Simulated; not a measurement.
# Pd3As3Ce3, PBE: a self-consistent calculation at fixed positions

Program: an electronic-structure code (development build), plane waves with its own PAW datasets. The cell is a known structure type with other elements put in, at an estimated volume. It was generated, and needn't be a real material.

## Input

Lengths are in Å, energies in eV and positions fractional. Keys for the starting density, mixing and convergence are left out.

```yaml
crystal:
  lattice:
    - [7.67115292, 0.0, 0.0]
    - [-3.83557646, 6.64341768, 0.0]
    - [0.0, 0.0, 3.70639932]
  atoms:
    - { symbol: Pd, position: [0.0, 0.0, 0.5] }
    - { symbol: Pd, position: [0.3333, 0.6667, 0.0] }
    - { symbol: Pd, position: [0.6667, 0.3333, 0.0] }
    - { symbol: As, position: [0.245, 0.0, 0.0] }
    - { symbol: As, position: [0.755, 0.755, 0.0] }
    - { symbol: As, position: [0.0, 0.245, 0.0] }
    - { symbol: Ce, position: [0.585, 0.0, 0.5] }
    - { symbol: Ce, position: [0.415, 0.415, 0.5] }
    - { symbol: Ce, position: [0.0, 0.585, 0.5] }
kpoints:
  mp_grid: { grid: [3, 3, 5], shift: [0.0, 0.0, 0.5] }
magnetization:
  spin_polarized: true
scf:
  occupations: { method: fermi_dirac }
hamiltonian:
  pseudopotentials: { kind: paw }
  xc: pbe
basis:
  ecutwfc: 420
```

## Result

- Free energy: -55221.1059 eV per cell, -6135.6784 eV per atom (its zero depends on the PAW datasets)
- Energy extrapolated to zero smearing: -55220.7798 eV per cell
- Valence electrons: 135
- k-points at the start of the run: 12
- Spin: collinear
- Total spin moment of the cell: about 2.3 μB

Electrons near each atom are the smooth valence density's integral over a sphere (radii in Å: Pd 1.40, As 1.40, Ce 1.40). The spheres may overlap, only waves up to 11 Å⁻¹ are summed, and the values aren't ionic charges. The spin moments are the program's own, from other spheres that don't overlap.

| Atom | Electrons | Spin moment, μB |
|---|---|---|
| Pd 1 | 17.44 | 0.04 |
| Pd 2 | 17.39 | -0.01 |
| Pd 3 | 17.39 | -0.01 |
| As 4 | 14.03 | 0.00 |
| As 5 | 14.03 | 0.00 |
| As 6 | 14.03 | 0.00 |
| Ce 7 | 9.38 | 0.66 |
| Ce 8 | 9.38 | 0.66 |
| Ce 9 | 9.38 | 0.66 |

Long-wave Fourier components of the smooth valence density, as the integral over the cell of the density times exp(-iG·r), in electrons:

| h k l | d, Å | Re | Im |
|---|---|---|---|
| 0 1 0 | 6.643 | 7.56 | 0.00 |
| 1 0 0 | 6.643 | 7.56 | 0.00 |
| 1 -1 0 | 6.643 | 7.54 | 0.00 |
| 1 1 0 | 3.836 | 22.2 | -10.2 |
| 1 -2 0 | 3.836 | 22.2 | -10.2 |
| 2 -1 0 | 3.836 | 22.2 | 10.2 |
| 0 0 1 | 3.706 | 28.9 | 0.00 |
| 0 2 0 | 3.322 | -0.22 | 0.00 |
| 2 0 0 | 3.322 | -0.22 | 0.00 |
| 2 -2 0 | 3.322 | -0.19 | 0.00 |
| 0 1 1 | 3.237 | -9.77 | 0.00 |
| 0 1 -1 | 3.237 | -9.77 | 0.00 |
| 1 0 1 | 3.237 | -9.77 | 0.00 |
| 1 0 -1 | 3.237 | -9.77 | 0.00 |

This state isn't known to be the ground state. An open f shell has many self-consistent states, and a run often ends in a higher one.
